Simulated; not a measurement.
# Se8Sc2Li2, r2SCAN: a self-consistent calculation at fixed positions

Program: an electronic-structure code (development build), plane waves with its own PAW datasets. The cell is a known structure type with other elements put in, then strained and with its atoms displaced. It was generated, and needn't be a real material.

## Input

Lengths are in Å, energies in eV and positions fractional. Keys for the starting density, mixing and convergence are left out.

```yaml
crystal:
  lattice:
    - [0.009918, 5.943592, 0.06181]
    - [5.901525, 0.009918, 0.0283]
    - [2.927098, 2.914239, -5.848048]
  atoms:
    - { symbol: Se, position: [0.113736, 0.332334, 0.91578] }
    - { symbol: Se, position: [0.837695, 0.970766, 0.410421] }
    - { symbol: Se, position: [0.467256, 0.750558, 0.909747] }
    - { symbol: Se, position: [0.252171, 0.619641, 0.41203] }
    - { symbol: Se, position: [0.882269, 0.66277, 0.08926] }
    - { symbol: Se, position: [0.157183, 0.036503, 0.591801] }
    - { symbol: Se, position: [0.528917, 0.248858, 0.089604] }
    - { symbol: Se, position: [0.747914, 0.380967, 0.576676] }
    - { symbol: Sc, position: [0.879525, 0.616927, 0.7513] }
    - { symbol: Sc, position: [0.120551, 0.374182, 0.251749] }
    - { symbol: Li, position: [0.376526, 0.127706, 0.75282] }
    - { symbol: Li, position: [0.626717, 0.872335, 0.255537] }
kpoints:
  mp_grid: { grid: [4, 4, 3], shift: [0.5, 0.0, 0.0] }
magnetization:
  spin_polarized: false
scf:
  occupations: { method: fermi_dirac }
  lower_state_search: "off"
hamiltonian:
  pseudopotentials: { kind: paw }
  xc: r2scan
basis:
  ecutwfc: 500
```

## Result

- Free energy: -48519.7556 eV per cell, -4043.3130 eV per atom (its zero depends on the PAW datasets)
- Energy extrapolated to zero smearing: -48519.6253 eV per cell
- Valence electrons: 156
- k-points at the start of the run: 24
- Spin: not polarised

Electrons near each atom are the smooth valence density's integral over a sphere (radii in Å: Se 1.40, Sc 1.40, Li 1.40). The spheres may overlap, only waves up to 11 Å⁻¹ are summed, and the values aren't ionic charges.

| Atom | Electrons |
|---|---|
| Se 1 | 15.20 |
| Se 2 | 15.14 |
| Se 3 | 15.11 |
| Se 4 | 15.15 |
| Se 5 | 15.17 |
| Se 6 | 15.13 |
| Se 7 | 15.13 |
| Se 8 | 15.16 |
| Sc 9 | 10.29 |
| Sc 10 | 10.39 |
| Li 11 | 3.77 |
| Li 12 | 3.75 |

Long-wave Fourier components of the smooth valence density, as its integral over the cell times exp(-iG·r), in electrons:

| h k l | d, Å | Re | Im |
|---|---|---|---|
| 0 0 1 | 5.892 | -0.39 | -1.06 |
| 1 0 0 | 5.351 | 17.6 | 0.19 |
| 0 1 0 | 5.297 | -16.6 | -1.17 |
| 1 0 1 | 5.262 | -14.9 | -0.85 |
| 0 1 1 | 5.256 | -15.9 | 1.13 |
| 1 1 1 | 4.194 | -0.29 | -0.20 |
| 1 -1 0 | 4.181 | -0.20 | 0.65 |
| 1 1 0 | 3.452 | -11.8 | -1.01 |
| 1 -1 -1 | 3.422 | -11.7 | -0.76 |
| 1 -1 1 | 3.397 | 11.4 | -0.05 |
| 1 1 2 | 3.382 | 14.1 | 0.18 |
| 1 0 -1 | 3.309 | -17.3 | -0.85 |
| 0 1 -1 | 3.284 | -15.9 | -0.28 |
| 0 1 2 | 3.256 | -18.3 | -1.79 |

This state isn't known to be the ground state.
